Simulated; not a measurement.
# Te4In4Br4, a composed functional: a self-consistent calculation at fixed positions

Program: an electronic-structure code (development build), plane waves with its own PAW datasets. The cell is strained, with displaced atoms. It was generated, and needn't be a real material.

## Input

Lengths are in Å, energies in eV and positions fractional. Keys for the starting density, mixing and convergence are left out.

```yaml
crystal:
  lattice:
    - [7.270019, -0.08158, 0.129081]
    - [-0.084099, 7.388276, 0.067527]
    - [3.575359, 0.027223, 7.436038]
  atoms:
    - { symbol: Te, position: [0.782913, 0.129286, 0.443596] }
    - { symbol: Te, position: [0.732474, 0.628972, 0.051917] }
    - { symbol: Te, position: [0.223909, 0.872465, 0.555511] }
    - { symbol: Te, position: [0.275342, 0.365196, 0.93638] }
    - { symbol: In, position: [0.856308, 0.298871, 0.118265] }
    - { symbol: In, position: [0.638045, 0.794625, 0.381273] }
    - { symbol: In, position: [0.139923, 0.701736, 0.878079] }
    - { symbol: In, position: [0.357389, 0.195449, 0.618457] }
    - { symbol: Br, position: [0.775823, 0.10319, 0.915491] }
    - { symbol: Br, position: [0.731728, 0.601143, 0.588021] }
    - { symbol: Br, position: [0.2278, 0.897352, 0.089351] }
    - { symbol: Br, position: [0.270019, 0.391569, 0.407959] }
kpoints:
  mp_grid: { grid: [3, 3, 3], shift: [0.5, 0.5, 0.0] }
magnetization:
  spin_polarized: false
scf:
  occupations: { method: fermi_dirac }
  lower_state_search: "off"
hamiltonian:
  pseudopotentials: { kind: paw }
  xc: { exchange: rpbe, correlation: pbe }
basis:
  ecutwfc: 420
```

## Result

- Free energy: -61544.3927 eV per cell, -5128.6994 eV per atom (its zero depends on the PAW datasets)
- Energy extrapolated to zero smearing: -61544.3927 eV per cell
- Valence electrons: 144
- k-points at the start of the run: 14
- Spin: not polarised

Electrons near each atom are the smooth valence density's integral over a sphere (radii in Å: Te 1.40, In 1.40, Br 1.40). The spheres may overlap, only waves up to 11 Å⁻¹ are summed, and the values aren't ionic charges.

| Atom | Electrons |
|---|---|
| Te 1 | 14.14 |
| Te 2 | 14.18 |
| Te 3 | 14.19 |
| Te 4 | 14.16 |
| In 5 | 11.54 |
| In 6 | 11.47 |
| In 7 | 11.52 |
| In 8 | 11.51 |
| Br 9 | 6.13 |
| Br 10 | 6.10 |
| Br 11 | 6.10 |
| Br 12 | 6.10 |

Long-wave Fourier components of the smooth valence density, as its integral over the cell times exp(-iG·r), in electrons:

| h k l | d, Å | Re | Im |
|---|---|---|---|
| 0 1 0 | 7.386 | 0.68 | -0.48 |
| 0 0 1 | 7.370 | -0.15 | 0.79 |
| 1 0 1 | 6.546 | 45.9 | 0.89 |
| 1 0 0 | 6.494 | 1.59 | -0.08 |
| 0 1 1 | 5.267 | -28.6 | -0.42 |
| 0 1 -1 | 5.169 | -28.5 | 0.02 |
| 1 -1 0 | 4.947 | 0.41 | -1.26 |
| 1 -1 1 | 4.928 | 19.4 | -0.38 |
| 1 1 1 | 4.870 | -20.4 | 0.19 |
| 1 1 0 | 4.810 | -0.58 | -1.38 |
| 1 0 2 | 4.090 | 1.68 | 1.56 |
| 1 0 -1 | 4.052 | -14.3 | 0.89 |
| 0 2 0 | 3.693 | -27.4 | -0.80 |
| 0 0 2 | 3.685 | 42.8 | 1.30 |

This state isn't known to be the ground state.
